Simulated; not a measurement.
# CuBe, PBE: a self-consistent calculation at fixed positions

Program: an electronic-structure code (development build), plane waves with its own PAW datasets. The cell is a crystal's, with a point defect. It was generated, and needn't be a real material.

## Input

Lengths are in Å, energies in eV and positions fractional. Keys for the starting density, mixing and convergence are left out.

```yaml
crystal:
  lattice:
    - [0.032787, 2.10597, 2.158756]
    - [2.184377, -0.067788, 2.259331]
    - [2.084494, 2.106663, 0.032094]
  atoms:
    - { symbol: Cu, position: [0.008103, 0.008659, 0.994643] }
    - { symbol: Be, position: [0.229542, 0.26126, 0.245762] }
kpoints:
  mp_grid: { grid: [7, 7, 7], shift: [0.5, 0.0, 0.5] }
magnetization:
  spin_polarized: false
scf:
  occupations: { method: methfessel_paxton, width: 0.0905 }
  lower_state_search: "off"
hamiltonian:
  pseudopotentials: { kind: paw }
  xc: pbe
basis:
  ecutwfc: 420
```

## Result

- Free energy: -6714.5585 eV per cell, -3357.2792 eV per atom (its zero depends on the PAW datasets)
- Energy extrapolated to zero smearing: -6714.5585 eV per cell
- Valence electrons: 21
- k-points at the start of the run: 172
- Spin: not polarised

Electrons near each atom are the smooth valence density's integral over a sphere (radii in Å: Cu 1.40, Be 1.31). The spheres may overlap, only waves up to 11 Å⁻¹ are summed, and the values aren't ionic charges.

| Atom | Electrons |
|---|---|
| Cu 1 | 19.21 |
| Be 2 | 3.80 |

Long-wave Fourier components of the smooth valence density, as the integral over the cell of the density times exp(-iG·r), in electrons:

| h k l | d, Å | Re | Im |
|---|---|---|---|
| 0 1 0 | 2.585 | 13.4 | -1.15 |
| 1 1 1 | 2.479 | 13.1 | -0.62 |
| 1 0 0 | 2.431 | 13.0 | -0.96 |
| 0 0 1 | 2.429 | 12.9 | 0.15 |
| 1 1 0 | 2.189 | 11.9 | -1.30 |
| 1 0 1 | 2.139 | 11.8 | -0.20 |
| 0 1 1 | 2.114 | 11.7 | -0.26 |
| 1 2 1 | 1.569 | 8.87 | -1.12 |
| 0 1 -1 | 1.553 | 8.82 | -0.77 |
| 1 -1 0 | 1.527 | 8.69 | 0.01 |
| 2 1 1 | 1.507 | 8.48 | -1.06 |
| 1 1 2 | 1.482 | 8.35 | -0.33 |
| 1 0 -1 | 1.477 | 8.31 | -0.71 |
| 1 2 0 | 1.352 | 7.34 | -1.29 |

This state isn't known to be the ground state.
